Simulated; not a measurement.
# Sb2Pb2Na2, r2SCAN: a self-consistent calculation at fixed positions

Program: an electronic-structure code (development build), plane waves with its own PAW datasets. The cell is a known structure type with other elements put in, at an estimated volume. It was generated, and needn't be a real material.

## Input

Lengths are in Å, energies in eV and positions fractional. Keys for the starting density, mixing and convergence are left out.

```yaml
crystal:
  lattice:
    - [4.61573, 0.0, 0.0]
    - [-2.307865, 3.99734, 0.0]
    - [0.0, 0.0, 10.380936]
  atoms:
    - { symbol: Sb, position: [0.3333, 0.6667, 0.25] }
    - { symbol: Sb, position: [0.6666, 0.3333, 0.75] }
    - { symbol: Pb, position: [0.3333, 0.6667, 0.75] }
    - { symbol: Pb, position: [0.6666, 0.3333, 0.25] }
    - { symbol: Na, position: [0.0, 0.0, 0.0] }
    - { symbol: Na, position: [0.0, 0.0, 0.5] }
kpoints:
  mp_grid: { grid: [5, 5, 2], shift: [0.0, 0.0, 0.5] }
magnetization:
  spin_polarized: false
scf:
  occupations: { method: fermi_dirac }
  lower_state_search: "off"
hamiltonian:
  pseudopotentials: { kind: paw }
  xc: r2scan
basis:
  ecutwfc: 500
```

## Result

- Free energy: -39815.4102 eV per cell, -6635.9017 eV per atom (its zero depends on the PAW datasets)
- Energy extrapolated to zero smearing: -39815.3722 eV per cell
- Valence electrons: 76
- k-points at the start of the run: 9
- Spin: not polarised

Electrons near each atom are the smooth valence density's integral over a sphere (radii in Å: Sb 1.40, Pb 1.40, Na 1.40). The spheres may overlap, only waves up to 11 Å⁻¹ are summed, and the values aren't ionic charges.

| Atom | Electrons |
|---|---|
| Sb 1 | 13.28 |
| Sb 2 | 13.28 |
| Pb 3 | 12.30 |
| Pb 4 | 12.30 |
| Na 5 | 8.13 |
| Na 6 | 8.13 |

Long-wave Fourier components of the smooth valence density, as its integral over the cell times exp(-iG·r), in electrons:

| h k l | d, Å | Re | Im |
|---|---|---|---|
| 0 0 2 | 5.191 | -30.9 | 0.00 |
| 0 1 0 | 3.997 | -5.97 | 0.00 |
| 1 0 0 | 3.997 | -5.98 | -0.01 |
| 1 -1 0 | 3.997 | -5.98 | -0.01 |
| 0 1 1 | 3.730 | 2.25 | 0.00 |
| 0 1 -1 | 3.730 | -2.25 | 0.00 |
| 1 0 1 | 3.730 | -2.25 | 0.00 |
| 1 0 -1 | 3.730 | 2.25 | 0.00 |
| 1 -1 1 | 3.730 | 2.25 | 0.00 |
| 1 -1 -1 | 3.730 | -2.25 | 0.00 |
| 0 1 2 | 3.167 | 30.6 | 0.00 |
| 0 1 -2 | 3.167 | 30.6 | 0.00 |
| 1 0 2 | 3.167 | 30.6 | 0.01 |
| 1 0 -2 | 3.167 | 30.6 | 0.01 |

This state isn't known to be the ground state.
